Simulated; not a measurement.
# KLuS2, PBE: a self-consistent calculation at fixed positions

Program: an electronic-structure code (development build), plane waves with its own PAW datasets. The cell is a known structure type with other elements put in, then strained and with its atoms displaced. It was generated, and needn't be a real material.

## Input

Lengths are in Å, energies in eV and positions fractional. Keys for the starting density, mixing and convergence are left out.

```yaml
crystal:
  lattice:
    - [2.104838, 3.468124, 0.058436]
    - [-1.901091, 3.350491, 0.207053]
    - [-0.340037, -1.992211, 7.409151]
  atoms:
    - { symbol: K, position: [0.990741, 0.967828, 0.006047] }
    - { symbol: Lu, position: [0.501816, 0.473185, 0.513663] }
    - { symbol: S, position: [0.247194, 0.27278, 0.740843] }
    - { symbol: S, position: [0.777936, 0.776931, 0.272257] }
kpoints:
  mp_grid: { grid: [5, 5, 3], shift: [0.5, 0.0, 0.0] }
magnetization:
  spin_polarized: false
scf:
  occupations: { method: fermi_dirac }
  lower_state_search: "off"
hamiltonian:
  pseudopotentials: { kind: paw }
  xc: pbe
basis:
  ecutwfc: 420
```

## Result

- Free energy: -18080.7771 eV per cell, -4520.1943 eV per atom (its zero depends on the PAW datasets)
- Energy extrapolated to zero smearing: -18080.7771 eV per cell
- Valence electrons: 46
- k-points at the start of the run: 38
- Spin: not polarised

Electrons near each atom are the smooth valence density's integral over a sphere (radii in Å: K 1.40, Lu 1.40, S 1.32). The spheres may overlap, only waves up to 11 Å⁻¹ are summed, and the values aren't ionic charges.

| Atom | Electrons |
|---|---|
| K 1 | 7.93 |
| Lu 2 | 22.68 |
| S 3 | 5.35 |
| S 4 | 5.31 |

Long-wave Fourier components of the smooth valence density, as its integral over the cell times exp(-iG·r), in electrons:

| h k l | d, Å | Re | Im |
|---|---|---|---|
| 0 0 1 | 7.465 | -16.1 | 1.69 |
| 0 0 2 | 3.732 | 17.5 | -3.11 |
| 1 0 0 | 3.483 | -12.1 | 0.48 |
| 1 0 -1 | 3.403 | 17.3 | 2.16 |
| 0 1 0 | 3.365 | -12.4 | -1.96 |
| 1 1 0 | 3.325 | 17.1 | 5.75 |
| 1 1 -1 | 3.320 | -12.3 | -2.72 |
| 0 1 -1 | 3.122 | 16.4 | 6.34 |
| 0 1 1 | 3.016 | 27.5 | 1.18 |
| 1 0 1 | 2.957 | 27.0 | -2.18 |
| 1 1 1 | 2.817 | -10.9 | -0.44 |
| 1 0 -2 | 2.814 | -11.0 | -2.01 |
| 1 1 -2 | 2.807 | 24.7 | 6.12 |
| 0 1 -2 | 2.558 | -9.75 | -4.08 |

This state isn't known to be the ground state.
